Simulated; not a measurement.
# Si4Co4Tb2, r2SCAN +U: a self-consistent calculation at fixed positions

Program: an electronic-structure code (development build), plane waves with its own PAW datasets. The cell matches entry 1521866 of the Crystallography Open Database, at 1.034 times its volume per atom.

## Input

Lengths are in Å, energies in eV and positions fractional. Keys for the starting density, mixing and convergence are left out.

```yaml
crystal:
  lattice:
    - [0.0, 0.0, 9.87675162]
    - [3.94018271, 0.0, 0.0]
    - [0.0, 3.94018271, 0.0]
  atoms:
    - { symbol: Si, position: [0.38, 0.0, 0.0] }
    - { symbol: Si, position: [0.88, 0.5, 0.5] }
    - { symbol: Si, position: [0.12, 0.5, 0.5] }
    - { symbol: Si, position: [0.62, 0.0, 0.0] }
    - { symbol: Co, position: [0.25, 0.0, 0.5], spin: 3.0 }
    - { symbol: Co, position: [0.75, 0.5, 0.0], spin: -3.0 }
    - { symbol: Co, position: [0.25, 0.5, 0.0], spin: 3.0 }
    - { symbol: Co, position: [0.75, 0.0, 0.5], spin: -3.0 }
    - { symbol: Tb, position: [0.0, 0.0, 0.0], spin: 6.0 }
    - { symbol: Tb, position: [0.5, 0.5, 0.5], spin: -6.0 }
kpoints:
  mp_grid: { grid: [2, 5, 5], shift: [0.5, 0.5, 0.5] }
magnetization:
  spin_polarized: true
scf:
  occupations: { method: fermi_dirac }
hamiltonian:
  pseudopotentials: { kind: paw }
  xc: r2scan
  hubbard:
    projectors: all-electron-ortho-atomic
    sites:
      - { species: Co, l: d, u_eff: 5.05 }
      - { species: Tb, l: f, u_eff: 4.31 }
basis:
  ecutwfc: 500
```

## Result

- Free energy: -42994.1527 eV per cell, -4299.4153 eV per atom (its zero depends on the PAW datasets)
- Energy extrapolated to zero smearing: -42994.1168 eV per cell
- Valence electrons: 122
- k-points at the start of the run: 25 (the crystal's symmetry wasn't imposed)
- Spin: collinear
- Total spin moment of the cell: about -12.2 μB

Electrons near each atom are the smooth valence density's integral over a sphere (radii in Å: Si 1.40, Co 1.39, Tb 1.40). The spheres may overlap, only waves up to 11 Å⁻¹ are summed, and the values aren't ionic charges. The spin moments are the program's own, from other spheres that don't overlap.

| Atom | Electrons | Spin moment, μB |
|---|---|---|
| Si 1 | 3.79 | 0.02 |
| Si 2 | 3.78 | 0.02 |
| Si 3 | 3.79 | 0.02 |
| Si 4 | 3.78 | 0.02 |
| Co 5 | 16.84 | 1.84 |
| Co 6 | 16.84 | -1.81 |
| Co 7 | 16.84 | -1.81 |
| Co 8 | 16.84 | 1.84 |
| Tb 9 | 16.78 | -6.09 |
| Tb 10 | 16.78 | -6.09 |

Long-wave Fourier components of the smooth valence density, as its integral over the cell times exp(-iG·r), in electrons:

| h k l | d, Å | Re | Im |
|---|---|---|---|
| 2 0 0 | 4.938 | -28.9 | 0.00 |
| 1 0 1 | 3.660 | 21.3 | 0.00 |
| 1 0 -1 | 3.660 | 21.3 | 0.00 |
| 1 1 0 | 3.660 | 21.3 | 0.00 |
| 1 -1 0 | 3.660 | 21.3 | 0.00 |
| 0 1 1 | 2.786 | -23.5 | 0.00 |
| 0 1 -1 | 2.786 | -23.5 | 0.00 |
| 3 0 1 | 2.526 | 21.2 | 0.00 |
| 3 0 -1 | 2.526 | 21.2 | 0.00 |
| 3 1 0 | 2.526 | 21.2 | 0.00 |
| 3 -1 0 | 2.526 | 21.2 | 0.00 |
| 4 0 0 | 2.469 | 62.1 | 0.00 |
| 2 1 1 | 2.427 | 63.5 | 0.00 |
| 2 1 -1 | 2.427 | 63.5 | 0.00 |

This state isn't known to be the ground state. An open f shell has many self-consistent states, and a run often ends in a higher one.
